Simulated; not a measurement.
# Au2Gd2, PBE: a self-consistent calculation at fixed positions

Program: an electronic-structure code (development build), plane waves with its own PAW datasets. The cell is a known structure type with other elements put in, at an estimated volume. It was generated, and needn't be a real material.

## Input

Lengths are in Å, energies in eV and positions fractional. Keys for the starting density, mixing and convergence are left out.

```yaml
crystal:
  lattice:
    - [7.31549034, 0.0, 0.0]
    - [0.0, 3.65774517, 0.0]
    - [0.0, 0.0, 3.65774517]
  atoms:
    - { symbol: Au, position: [0.0, 0.0, 0.0] }
    - { symbol: Au, position: [0.5, 0.0, 0.0] }
    - { symbol: Gd, position: [0.25, 0.5, 0.5], spin: 7.0 }
    - { symbol: Gd, position: [0.75, 0.5, 0.5], spin: 7.0 }
kpoints:
  mp_grid: { grid: [3, 5, 5], shift: [0.0, 0.5, 0.5] }
magnetization:
  spin_polarized: true
scf:
  occupations: { method: fermi_dirac, width: 0.0111 }
hamiltonian:
  pseudopotentials: { kind: paw }
  xc: pbe
basis:
  ecutwfc: 420
```

## Result

- Free energy: -44966.4100 eV per cell, -11241.6025 eV per atom (its zero depends on the PAW datasets)
- Energy extrapolated to zero smearing: -44966.4096 eV per cell
- Valence electrons: 74
- k-points at the start of the run: 12
- Spin: collinear
- Total spin moment of the cell: about 14.3 μB

Electrons near each atom are the smooth valence density's integral over a sphere (radii in Å: Au 1.40, Gd 1.40). The spheres may overlap, only waves up to 11 Å⁻¹ are summed, and the values aren't ionic charges. The spin moments are the program's own, from other spheres that don't overlap.

| Atom | Electrons | Spin moment, μB |
|---|---|---|
| Au 1 | 17.86 | 0.03 |
| Au 2 | 17.86 | 0.03 |
| Gd 3 | 15.67 | 6.98 |
| Gd 4 | 15.67 | 6.98 |

Long-wave Fourier components of the smooth valence density, as its integral over the cell times exp(-iG·r), in electrons:

| h k l | d, Å | Re | Im |
|---|---|---|---|
| 0 0 1 | 3.658 | 3.17 | 0.00 |
| 0 1 0 | 3.658 | 3.17 | 0.00 |
| 2 0 0 | 3.658 | 3.18 | 0.00 |
| 0 1 1 | 2.586 | 38.2 | 0.00 |
| 0 1 -1 | 2.586 | 38.2 | 0.00 |
| 2 0 1 | 2.586 | 38.2 | 0.00 |
| 2 0 -1 | 2.586 | 38.2 | 0.00 |
| 2 1 0 | 2.586 | 38.2 | 0.00 |
| 2 -1 0 | 2.586 | 38.2 | 0.00 |
| 2 1 1 | 2.112 | 0.91 | 0.00 |
| 2 1 -1 | 2.112 | 0.91 | 0.00 |
| 2 -1 1 | 2.112 | 0.91 | 0.00 |
| 2 -1 -1 | 2.112 | 0.91 | 0.00 |
| 0 0 2 | 1.829 | 23.1 | 0.00 |

This state isn't known to be the ground state.
